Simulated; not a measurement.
# SbMnRh, PBE: a self-consistent calculation at fixed positions

Program: an electronic-structure code (development build), plane waves with its own PAW datasets. The cell is a crystal's, with a point defect. It was generated, and needn't be a real material.

## Input

Lengths are in Å, energies in eV and positions fractional. Keys for the starting density, mixing and convergence are left out.

```yaml
crystal:
  lattice:
    - [-0.017019, 3.03881, 3.065368]
    - [3.067482, 0.004149, 3.0442]
    - [3.073931, 3.02409, -0.002299]
  atoms:
    - { symbol: Sb, position: [0.993406, 0.001732, 0.995096] }
    - { symbol: Mn, position: [0.233905, 0.238259, 0.269607] }
    - { symbol: Rh, position: [0.52418, 0.497099, 0.511586] }
kpoints:
  mp_grid: { grid: [5, 5, 5], shift: [0.5, 0.0, 0.5] }
magnetization:
  spin_polarized: true
  magnetic_field: 113.64
scf:
  occupations: { method: fermi_dirac }
hamiltonian:
  pseudopotentials: { kind: paw }
  xc: pbe
basis:
  ecutwfc: 420
```

## Result

- Free energy: -16786.1069 eV per cell, -5595.3690 eV per atom (its zero depends on the PAW datasets)
- Energy extrapolated to zero smearing: -16786.0597 eV per cell
- Valence electrons: 47
- k-points at the start of the run: 63
- Spin: collinear
- Total spin moment of the cell: about 3.2 μB

Electrons near each atom are the smooth valence density's integral over a sphere (radii in Å: Sb 1.40, Mn 1.40, Rh 1.40). The spheres may overlap, only waves up to 11 Å⁻¹ are summed, and the values aren't ionic charges. The spin moments are the program's own, from other spheres that don't overlap.

| Atom | Electrons | Spin moment, μB |
|---|---|---|
| Sb 1 | 13.20 | -0.07 |
| Mn 2 | 14.62 | 2.85 |
| Rh 3 | 16.17 | 0.36 |

Long-wave Fourier components of the smooth valence density, as its integral over the cell times exp(-iG·r), in electrons:

| h k l | d, Å | Re | Im |
|---|---|---|---|
| 1 0 0 | 3.547 | -0.80 | -9.05 |
| 0 0 1 | 3.525 | -3.46 | -10.1 |
| 1 1 1 | 3.522 | -2.42 | 14.4 |
| 0 1 0 | 3.515 | -1.24 | -11.6 |
| 0 1 1 | 3.079 | 9.41 | 0.11 |
| 1 1 0 | 3.056 | 9.40 | -3.04 |
| 1 0 1 | 3.029 | 8.95 | -1.56 |
| 1 0 -1 | 2.177 | 21.9 | 1.28 |
| 1 -1 0 | 2.163 | 21.9 | -0.71 |
| 1 2 1 | 2.161 | 21.8 | -0.06 |
| 2 1 1 | 2.158 | 21.3 | -0.73 |
| 1 1 2 | 2.156 | 21.5 | -2.04 |
| 0 1 -1 | 2.145 | 21.6 | 1.98 |
| 1 -1 -1 | 1.859 | -1.60 | 7.47 |

This state isn't known to be the ground state.
